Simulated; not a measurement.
# NiO2H2, PBE: a self-consistent calculation at fixed positions

Program: an electronic-structure code (development build), plane waves with its own PAW datasets. The cell is a known structure type with other elements put in, at an estimated volume. It was generated, and needn't be a real material.

## Input

Lengths are in Å, energies in eV and positions fractional. Keys for the starting density, mixing and convergence are left out.

```yaml
crystal:
  lattice:
    - [3.15261442, 0.0, 0.0]
    - [-1.57630721, 2.73024747, 0.0]
    - [0.0, 0.0, 4.60424242]
  atoms:
    - { symbol: Ni, position: [0.0, 0.0, 0.0] }
    - { symbol: O, position: [0.3333, 0.6667, 0.2246] }
    - { symbol: O, position: [0.6667, 0.3333, 0.7754] }
    - { symbol: H, position: [0.3333, 0.6667, 0.429] }
    - { symbol: H, position: [0.6667, 0.3333, 0.571] }
kpoints:
  mp_grid: { grid: [7, 7, 4], shift: [0.0, 0.0, 0.0] }
magnetization:
  spin_polarized: false
scf:
  occupations: { method: gaussian, width: 0.1379 }
  lower_state_search: "off"
hamiltonian:
  pseudopotentials: { kind: paw }
  xc: pbe
basis:
  ecutwfc: 420
```

## Result

- Free energy: -7004.6428 eV per cell, -1400.9286 eV per atom (its zero depends on the PAW datasets)
- Energy extrapolated to zero smearing: -7004.6184 eV per cell
- Valence electrons: 32
- k-points at the start of the run: 60
- Spin: not polarised

Electrons near each atom are the smooth valence density's integral over a sphere (radii in Å: Ni 1.38, O 0.95, H 0.66). The spheres may overlap, only waves up to 11 Å⁻¹ are summed, and the values aren't ionic charges.

| Atom | Electrons |
|---|---|
| Ni 1 | 17.64 |
| O 2 | 5.84 |
| O 3 | 5.84 |
| H 4 | 1.13 |
| H 5 | 1.13 |

Long-wave Fourier components of the smooth valence density, as its integral over the cell times exp(-iG·r), in electrons:

| h k l | d, Å | Re | Im |
|---|---|---|---|
| 0 0 1 | 4.604 | 16.1 | 0.00 |
| 1 0 0 | 2.730 | 8.29 | 0.00 |
| 0 1 0 | 2.730 | 8.29 | 0.00 |
| 1 -1 0 | 2.730 | 8.28 | 0.00 |
| 1 0 1 | 2.348 | 5.04 | 0.00 |
| 1 0 -1 | 2.348 | 18.2 | 0.00 |
| 0 1 1 | 2.348 | 18.2 | 0.00 |
| 0 1 -1 | 2.348 | 5.04 | 0.00 |
| 1 -1 1 | 2.348 | 18.2 | 0.00 |
| 1 -1 -1 | 2.348 | 5.04 | 0.00 |
| 0 0 2 | 2.302 | 5.20 | 0.00 |
| 1 0 2 | 1.760 | 10.7 | 0.00 |
| 1 0 -2 | 1.760 | 12.5 | 0.00 |
| 0 1 2 | 1.760 | 12.5 | 0.00 |

This state isn't known to be the ground state.
